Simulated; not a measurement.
# Cs2Gd2Mn2Se6, r2SCAN: a self-consistent calculation at fixed positions

Program: an electronic-structure code (development build), plane waves with its own PAW datasets. The cell is disordered. It was generated, and needn't be a real material.

## Input

Lengths are in Å, energies in eV and positions fractional. Keys for the starting density, mixing and convergence are left out.

```yaml
crystal:
  lattice:
    - [7.78171, 0.173586, 0.456318]
    - [0.226994, 7.610524, -0.028075]
    - [-0.0612, -0.543172, 6.832779]
  atoms:
    - { symbol: Cs, position: [0.832973, 0.713766, 0.699022] }
    - { symbol: Cs, position: [0.090692, 0.909748, 0.209129] }
    - { symbol: Gd, position: [0.507697, 0.046872, 0.473792] }
    - { symbol: Gd, position: [0.193911, 0.407715, 0.384304] }
    - { symbol: Mn, position: [0.394645, 0.189801, 0.994573] }
    - { symbol: Mn, position: [0.136651, 0.055098, 0.725167] }
    - { symbol: Se, position: [0.471454, 0.618847, 0.160377] }
    - { symbol: Se, position: [0.492621, 0.435907, 0.683848] }
    - { symbol: Se, position: [0.816555, 0.276801, 0.360414] }
    - { symbol: Se, position: [0.706175, 0.377963, 0.978978] }
    - { symbol: Se, position: [0.198066, 0.534538, 0.89357] }
    - { symbol: Se, position: [0.3955, 0.802243, 0.80721] }
kpoints:
  mp_grid: { grid: [3, 3, 3], shift: [0.5, 0.0, 0.5] }
magnetization:
  spin_polarized: false
scf:
  occupations: { method: fermi_dirac }
  lower_state_search: standard
hamiltonian:
  pseudopotentials: { kind: paw }
  xc: r2scan
basis:
  ecutwfc: 500
```

## Result

- Free energy: -70720.2417 eV per cell, -5893.3535 eV per atom (its zero depends on the PAW datasets)
- Energy extrapolated to zero smearing: -70719.9205 eV per cell
- Valence electrons: 180
- k-points at the start of the run: 14
- Spin: not polarised

Electrons near each atom are the smooth valence density's integral over a sphere (radii in Å: Cs 1.40, Gd 1.40, Mn 1.40, Se 1.40). The spheres may overlap, only waves up to 11 Å⁻¹ are summed, and the values aren't ionic charges.

| Atom | Electrons |
|---|---|
| Cs 1 | 6.69 |
| Cs 2 | 6.70 |
| Gd 3 | 15.74 |
| Gd 4 | 15.74 |
| Mn 5 | 13.84 |
| Mn 6 | 13.88 |
| Se 7 | 14.87 |
| Se 8 | 14.88 |
| Se 9 | 14.88 |
| Se 10 | 14.73 |
| Se 11 | 14.89 |
| Se 12 | 14.88 |

Long-wave Fourier components of the smooth valence density, as its integral over the cell times exp(-iG·r), in electrons:

| h k l | d, Å | Re | Im |
|---|---|---|---|
| 1 0 0 | 7.776 | -37.5 | -30.0 |
| 0 1 0 | 7.576 | -23.0 | -23.9 |
| 0 0 1 | 6.822 | 7.75 | 15.4 |
| 1 1 0 | 5.585 | 19.4 | -6.26 |
| 0 1 -1 | 5.301 | -3.53 | 6.12 |
| 1 -1 0 | 5.280 | -6.41 | -0.83 |
| 1 0 1 | 5.266 | 5.73 | -17.2 |
| 1 0 -1 | 5.000 | -25.8 | -0.49 |
| 0 1 1 | 4.866 | -31.2 | 16.2 |
| 1 -1 1 | 4.383 | 20.6 | -0.93 |
| 1 1 -1 | 4.377 | 14.1 | -5.75 |
| 1 1 1 | 4.268 | 20.6 | -3.66 |
| 1 -1 -1 | 3.995 | -12.8 | -22.4 |
| 2 0 0 | 3.888 | 1.90 | 3.14 |

This state isn't known to be the ground state.
